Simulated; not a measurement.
# ZrB2, a composed functional: a self-consistent calculation at fixed positions

Program: an electronic-structure code (development build), plane waves with its own PAW datasets. The cell is strained, with displaced atoms. It was generated, and needn't be a real material.

## Input

Lengths are in Å, energies in eV and positions fractional. Keys for the starting density, mixing and convergence are left out.

```yaml
crystal:
  lattice:
    - [1.549775, 2.691505, 0.043604]
    - [-1.575256, 2.706216, 0.026067]
    - [0.019545, 0.044831, 3.424098]
  atoms:
    - { symbol: Zr, position: [0.069413, 0.995025, 0.988423] }
    - { symbol: B, position: [0.312663, 0.401684, 0.472656] }
    - { symbol: B, position: [0.669811, 0.730306, 0.540683] }
kpoints:
  mp_grid: { grid: [4, 4, 4], shift: [0, 0, 0] }
magnetization:
  spin_polarized: false
scf:
  occupations: { method: fermi_dirac }
hamiltonian:
  pseudopotentials: { kind: paw }
  xc: { preset: r2scan0, exx: 0.094 }
basis:
  ecutwfc: 500
```

## Result

The hybrid ran on the mesh above. Its free energy and density were then corrected to a 7×7×5 mesh, by adding the change that an r2SCAN run showed between the two meshes.

- Free energy: -4510.2807 eV per cell, -1503.4269 eV per atom (its zero depends on the PAW datasets)
- Valence electrons: 18
- k-points at the start of the run: 36
- Spin: not polarised

Electrons near each atom are the smooth valence density's integral over a sphere (radii in Å: Zr 1.40, B 1.15). The spheres may overlap, only waves up to 11 Å⁻¹ are summed, and the values aren't ionic charges.

| Atom | Electrons |
|---|---|
| Zr 1 | 10.58 |
| B 2 | 3.37 |
| B 3 | 3.41 |

Long-wave Fourier components of the smooth valence density, as its integral over the cell times exp(-iG·r), in electrons:

| h k l | d, Å | Re | Im |
|---|---|---|---|
| 0 0 1 | 3.423 | 3.59 | 0.66 |
| 0 1 0 | 2.716 | 4.06 | 0.70 |
| 1 1 0 | 2.698 | 3.50 | -1.57 |
| 1 0 0 | 2.693 | 3.62 | -2.26 |
| 1 1 1 | 2.146 | 4.37 | -1.58 |
| 1 0 1 | 2.140 | 3.63 | -1.26 |
| 0 1 1 | 2.131 | 3.88 | 0.16 |
| 0 1 -1 | 2.124 | 4.41 | -0.52 |
| 1 0 -1 | 2.093 | 3.77 | -1.54 |
| 1 1 -1 | 2.093 | 3.44 | -1.69 |
| 0 0 2 | 1.712 | 2.48 | 0.25 |
| 1 2 0 | 1.565 | 1.65 | -0.74 |
| 1 -1 0 | 1.562 | 1.57 | -0.64 |
| 2 1 0 | 1.552 | 1.20 | -1.21 |

This state isn't known to be the ground state.
